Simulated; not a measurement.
# CaMgC2O6, PBE: a self-consistent calculation at fixed positions

Program: an electronic-structure code (development build), plane waves with its own PAW datasets. The cell is strained, with displaced atoms. It was generated, and needn't be a real material.

## Input

Lengths are in Å, energies in eV and positions fractional. Keys for the starting density, mixing and convergence are left out.

```yaml
crystal:
  lattice:
    - [2.43238, 4.192785, -0.000731]
    - [-2.420652, 4.186014, 0.00274]
    - [-0.007764, -2.791645, 5.272091]
  atoms:
    - { symbol: Ca, position: [0.999564, 0.992084, 0.996714] }
    - { symbol: Mg, position: [0.499243, 0.501329, 0.501958] }
    - { symbol: C, position: [0.245586, 0.241324, 0.725133] }
    - { symbol: C, position: [0.75205, 0.756236, 0.269752] }
    - { symbol: O, position: [0.484159, 0.961038, 0.724155] }
    - { symbol: O, position: [0.280801, 0.491999, 0.734928] }
    - { symbol: O, position: [0.956673, 0.280511, 0.73393] }
    - { symbol: O, position: [0.502717, 0.043118, 0.264832] }
    - { symbol: O, position: [0.716609, 0.50873, 0.27032] }
    - { symbol: O, position: [0.042371, 0.71944, 0.269044] }
kpoints:
  mp_grid: { grid: [5, 5, 4], shift: [0.5, 0.5, 0.5] }
magnetization:
  spin_polarized: false
scf:
  occupations: { method: fermi_dirac }
  lower_state_search: "off"
hamiltonian:
  pseudopotentials: { kind: paw }
  xc: pbe
basis:
  ecutwfc: 420
```

## Result

- Free energy: -7653.7985 eV per cell, -765.3798 eV per atom (its zero depends on the PAW datasets)
- Energy extrapolated to zero smearing: -7653.7985 eV per cell
- Valence electrons: 64
- k-points at the start of the run: 50
- Spin: not polarised

Electrons near each atom are the smooth valence density's integral over a sphere (radii in Å: Ca 1.40, Mg 1.40, C 1.06, O 0.95). The spheres may overlap, only waves up to 11 Å⁻¹ are summed, and the values aren't ionic charges.

| Atom | Electrons |
|---|---|
| Ca 1 | 8.50 |
| Mg 2 | 9.59 |
| C 3 | 5.86 |
| C 4 | 5.68 |
| O 5 | 6.02 |
| O 6 | 6.00 |
| O 7 | 5.93 |
| O 8 | 5.95 |
| O 9 | 5.98 |
| O 10 | 5.93 |

Long-wave Fourier components of the smooth valence density, as the integral over the cell of the density times exp(-iG·r), in electrons:

| h k l | d, Å | Re | Im |
|---|---|---|---|
| 0 0 1 | 5.273 | -5.44 | 0.23 |
| 1 0 0 | 4.062 | -3.29 | -0.44 |
| 0 1 0 | 4.056 | -3.08 | 0.30 |
| 1 1 -1 | 4.049 | -2.95 | 0.25 |
| 1 0 -1 | 3.714 | 2.22 | -0.17 |
| 0 1 -1 | 3.703 | 1.74 | 0.12 |
| 1 1 0 | 3.703 | 2.17 | -0.02 |
| 0 1 1 | 2.880 | 22.9 | 0.14 |
| 1 0 1 | 2.879 | 23.2 | 0.23 |
| 1 1 -2 | 2.875 | 22.8 | -0.31 |
| 0 0 2 | 2.636 | -15.6 | -0.20 |
| 1 0 -2 | 2.529 | 2.19 | -0.66 |
| 1 1 1 | 2.525 | 2.12 | 0.72 |
| 0 1 -2 | 2.524 | 2.05 | 0.88 |

This state isn't known to be the ground state.
